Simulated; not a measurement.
# PdSr2O3KMgF3, a composed functional +U: a self-consistent calculation at fixed positions

Program: an electronic-structure code (development build), plane waves with its own PAW datasets. The cell is a stack of two films. It was generated, and needn't be a real material.

## Input

Lengths are in Å, energies in eV and positions fractional. Keys for the starting density, mixing and convergence are left out.

```yaml
crystal:
  lattice:
    - [3.981892, 0.000751, -0.016864]
    - [0.000709, 3.766372, 0.000859]
    - [-0.045917, 0.002477, 10.844421]
  atoms:
    - { symbol: Pd, position: [0.704662, 0.18569, 0.478667], spin: 1.0 }
    - { symbol: Sr, position: [0.227769, 0.687163, 0.315393] }
    - { symbol: Sr, position: [0.713898, 0.175839, 0.074313] }
    - { symbol: O, position: [0.185734, 0.708879, 0.098713] }
    - { symbol: O, position: [0.679222, 0.160818, 0.284446] }
    - { symbol: O, position: [0.145847, 0.180957, 0.488766] }
    - { symbol: K, position: [0.087308, 0.976355, 0.67504] }
    - { symbol: Mg, position: [0.5621, 0.447015, 0.864019] }
    - { symbol: F, position: [0.531769, 0.932405, 0.870669] }
    - { symbol: F, position: [0.521733, 0.447909, 0.676297] }
    - { symbol: F, position: [0.045418, 0.387345, 0.862215] }
kpoints:
  mp_grid: { grid: [5, 5, 2], shift: [0.0, 0.5, 0.5] }
magnetization:
  spin_polarized: true
scf:
  occupations: { method: methfessel_paxton, width: 0.0282 }
hamiltonian:
  pseudopotentials: { kind: paw }
  xc: { exchange: r2scan, correlation: pbe }
  hubbard:
    projectors: all-electron-ortho-atomic
    sites: [{ species: Pd, l: d, u_eff: 1.75 }]
total_charge: -2
basis:
  ecutwfc: 500
```

## Result

- Free energy: -21687.3026 eV per cell, -1971.5730 eV per atom (its zero depends on the PAW datasets)
- Energy extrapolated to zero smearing: -21687.3025 eV per cell
- Valence electrons: 98
- k-points at the start of the run: 25
- Spin: collinear
- Total spin moment of the cell: about 0.0 μB

Electrons near each atom are the smooth valence density's integral over a sphere (radii in Å: Pd 1.40, Sr 1.40, O 0.95, K 1.40, Mg 1.40, F 0.96). The spheres may overlap, only waves up to 11 Å⁻¹ are summed, and the values aren't ionic charges. The spin moments are the program's own, from other spheres that don't overlap.

| Atom | Electrons | Spin moment, μB |
|---|---|---|
| Pd 1 | 18.04 | 0.24 |
| Sr 2 | 8.18 | 0.00 |
| Sr 3 | 8.31 | -0.07 |
| O 4 | 5.66 | -0.01 |
| O 5 | 5.73 | 0.09 |
| O 6 | 5.91 | 0.04 |
| K 7 | 8.14 | 0.01 |
| Mg 8 | 10.19 | -0.03 |
| F 9 | 6.87 | -0.02 |
| F 10 | 6.79 | 0.01 |
| F 11 | 6.83 | -0.01 |

Eigenvalues of the Hubbard occupation matrices (spin up; spin down):

- Pd 1 4d: 0.85 0.98 0.98 0.99 0.99; 0.57 0.94 0.98 0.98 0.99

Long-wave Fourier components of the smooth valence density, as its integral over the cell times exp(-iG·r), in electrons:

| h k l | d, Å | Re | Im |
|---|---|---|---|
| 0 0 1 | 10.844 | -6.50 | 6.50 |
| 0 0 2 | 5.422 | 6.11 | 11.7 |
| 1 0 0 | 3.982 | -9.74 | 9.14 |
| 0 1 0 | 3.766 | 3.05 | -21.2 |
| 1 0 -1 | 3.748 | -4.09 | 1.37 |
| 1 0 1 | 3.728 | -2.56 | -8.54 |
| 0 0 3 | 3.615 | -13.6 | -1.65 |
| 0 1 1 | 3.558 | -6.58 | 6.20 |
| 0 1 -1 | 3.557 | -13.1 | 19.7 |
| 1 0 -2 | 3.222 | 6.77 | 17.5 |
| 1 0 2 | 3.196 | -3.04 | 1.93 |
| 0 1 2 | 3.094 | 13.3 | -19.0 |
| 0 1 -2 | 3.093 | 2.24 | -8.61 |
| 1 1 0 | 2.737 | 25.3 | 9.65 |

This state isn't known to be the ground state.
